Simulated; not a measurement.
# Sb4As2S4, BLYP: a self-consistent calculation at fixed positions

Program: an electronic-structure code (development build), plane waves with its own PAW datasets. The cell is strained, with displaced atoms. It was generated, and needn't be a real material.

## Input

Lengths are in Å, energies in eV and positions fractional. Keys for the starting density, mixing and convergence are left out.

```yaml
crystal:
  lattice:
    - [0.089455, 3.968299, 0.009925]
    - [5.290722, -1.8627, 0.083734]
    - [-0.188499, 1.954765, -11.73969]
  atoms:
    - { symbol: Sb, position: [0.947661, 0.746017, 0.824095] }
    - { symbol: Sb, position: [0.039699, 0.254321, 0.173844] }
    - { symbol: Sb, position: [0.803033, 0.242637, 0.611484] }
    - { symbol: Sb, position: [0.180726, 0.780472, 0.398959] }
    - { symbol: As, position: [0.393037, 0.783894, 0.976749] }
    - { symbol: As, position: [0.634498, 0.219757, 0.019633] }
    - { symbol: S, position: [0.196225, 0.1861, 0.757206] }
    - { symbol: S, position: [0.760838, 0.782488, 0.23505] }
    - { symbol: S, position: [0.59605, 0.769595, 0.591197] }
    - { symbol: S, position: [0.374009, 0.222328, 0.413896] }
kpoints:
  mp_grid: { grid: [5, 4, 2], shift: [0.0, 0.0, 0.0] }
magnetization:
  spin_polarized: false
scf:
  occupations: { method: fermi_dirac }
  lower_state_search: "off"
hamiltonian:
  pseudopotentials: { kind: paw }
  xc: blyp
basis:
  ecutwfc: 420
```

## Result

- Free energy: -39365.4518 eV per cell, -3936.5452 eV per atom (its zero depends on the PAW datasets)
- Energy extrapolated to zero smearing: -39365.4468 eV per cell
- Valence electrons: 114
- k-points at the start of the run: 22
- Spin: not polarised

Electrons near each atom are the smooth valence density's integral over a sphere (radii in Å: Sb 1.40, As 1.40, S 1.32). The spheres may overlap, only waves up to 11 Å⁻¹ are summed, and the values aren't ionic charges.

| Atom | Electrons |
|---|---|
| Sb 1 | 13.07 |
| Sb 2 | 13.01 |
| Sb 3 | 12.91 |
| Sb 4 | 12.96 |
| As 5 | 14.08 |
| As 6 | 14.09 |
| S 7 | 5.33 |
| S 8 | 5.22 |
| S 9 | 5.26 |
| S 10 | 5.32 |

Long-wave Fourier components of the smooth valence density, as its integral over the cell times exp(-iG·r), in electrons:

| h k l | d, Å | Re | Im |
|---|---|---|---|
| 0 0 1 | 11.739 | 10.5 | 1.30 |
| 0 0 2 | 5.870 | 11.3 | -0.59 |
| 0 1 0 | 5.329 | 11.5 | 0.08 |
| 0 1 -1 | 4.920 | 7.83 | -0.16 |
| 0 1 1 | 4.787 | -4.77 | -0.45 |
| 0 1 -2 | 4.019 | 40.1 | -1.29 |
| 0 0 3 | 3.913 | 8.40 | -0.69 |
| 0 1 2 | 3.876 | -31.8 | 2.21 |
| 1 0 0 | 3.734 | 7.04 | 2.28 |
| 1 0 1 | 3.715 | -19.2 | 2.21 |
| 1 -1 1 | 3.624 | 2.83 | 2.67 |
| 1 -1 0 | 3.614 | -20.2 | -0.11 |
| 1 0 -1 | 3.420 | 1.37 | 2.64 |
| 1 0 2 | 3.377 | -6.36 | -0.33 |

This state isn't known to be the ground state.
